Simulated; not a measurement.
# S4O4As4, revPBE: a self-consistent calculation at fixed positions

Program: an electronic-structure code (development build), plane waves with its own PAW datasets. The cell is a known structure type with other elements put in, at an estimated volume. It was generated, and needn't be a real material.

## Input

Lengths are in Å, energies in eV and positions fractional. Keys for the starting density, mixing and convergence are left out.

```yaml
crystal:
  lattice:
    - [6.974336, 0.0, 0.0]
    - [0.0, 8.250129, 0.0]
    - [0.0, 0.0, 3.359589]
  atoms:
    - { symbol: S, position: [0.825, 0.08, 0.25] }
    - { symbol: S, position: [0.175, 0.92, 0.75] }
    - { symbol: S, position: [0.325, 0.42, 0.25] }
    - { symbol: S, position: [0.675, 0.58, 0.75] }
    - { symbol: O, position: [0.515, 0.835, 0.25] }
    - { symbol: O, position: [0.485, 0.165, 0.75] }
    - { symbol: O, position: [0.015, 0.665, 0.25] }
    - { symbol: O, position: [0.985, 0.335, 0.75] }
    - { symbol: As, position: [0.12, 0.145, 0.25] }
    - { symbol: As, position: [0.88, 0.855, 0.75] }
    - { symbol: As, position: [0.62, 0.355, 0.25] }
    - { symbol: As, position: [0.38, 0.645, 0.75] }
kpoints:
  mp_grid: { grid: [3, 2, 5], shift: [0.5, 0.5, 0.0] }
magnetization:
  spin_polarized: false
scf:
  occupations: { method: fermi_dirac }
  lower_state_search: "off"
hamiltonian:
  pseudopotentials: { kind: paw }
  xc: revpbe
basis:
  ecutwfc: 420
```

## Result

- Free energy: -25318.4337 eV per cell, -2109.8695 eV per atom (its zero depends on the PAW datasets)
- Energy extrapolated to zero smearing: -25318.2518 eV per cell
- Valence electrons: 108
- k-points at the start of the run: 6
- Spin: not polarised

Electrons near each atom are the smooth valence density's integral over a sphere (radii in Å: S 1.32, O 0.95, As 1.40). The spheres may overlap, only waves up to 11 Å⁻¹ are summed, and the values aren't ionic charges.

| Atom | Electrons |
|---|---|
| S 1 | 5.41 |
| S 2 | 5.41 |
| S 3 | 5.41 |
| S 4 | 5.41 |
| O 5 | 5.31 |
| O 6 | 5.31 |
| O 7 | 5.31 |
| O 8 | 5.31 |
| As 9 | 13.97 |
| As 10 | 13.97 |
| As 11 | 13.97 |
| As 12 | 13.97 |

Long-wave Fourier components of the smooth valence density, as its integral over the cell times exp(-iG·r), in electrons:

| h k l | d, Å | Re | Im |
|---|---|---|---|
| 1 1 0 | 5.326 | 18.8 | 0.00 |
| 1 -1 0 | 5.326 | 18.8 | 0.00 |
| 0 2 0 | 4.125 | -13.3 | 0.00 |
| 1 2 0 | 3.550 | -20.7 | 0.00 |
| 1 -2 0 | 3.550 | 20.7 | 0.00 |
| 2 0 0 | 3.487 | 14.3 | 0.00 |
| 2 1 0 | 3.212 | -25.1 | 0.00 |
| 2 -1 0 | 3.212 | 25.1 | 0.00 |
| 0 1 1 | 3.111 | -21.7 | 0.00 |
| 0 1 -1 | 3.111 | 21.7 | 0.00 |
| 1 1 1 | 2.841 | -8.09 | 0.00 |
| 1 1 -1 | 2.841 | 8.09 | 0.00 |
| 1 -1 1 | 2.841 | -8.09 | 0.00 |
| 1 -1 -1 | 2.841 | 8.09 | 0.00 |

This state isn't known to be the ground state.
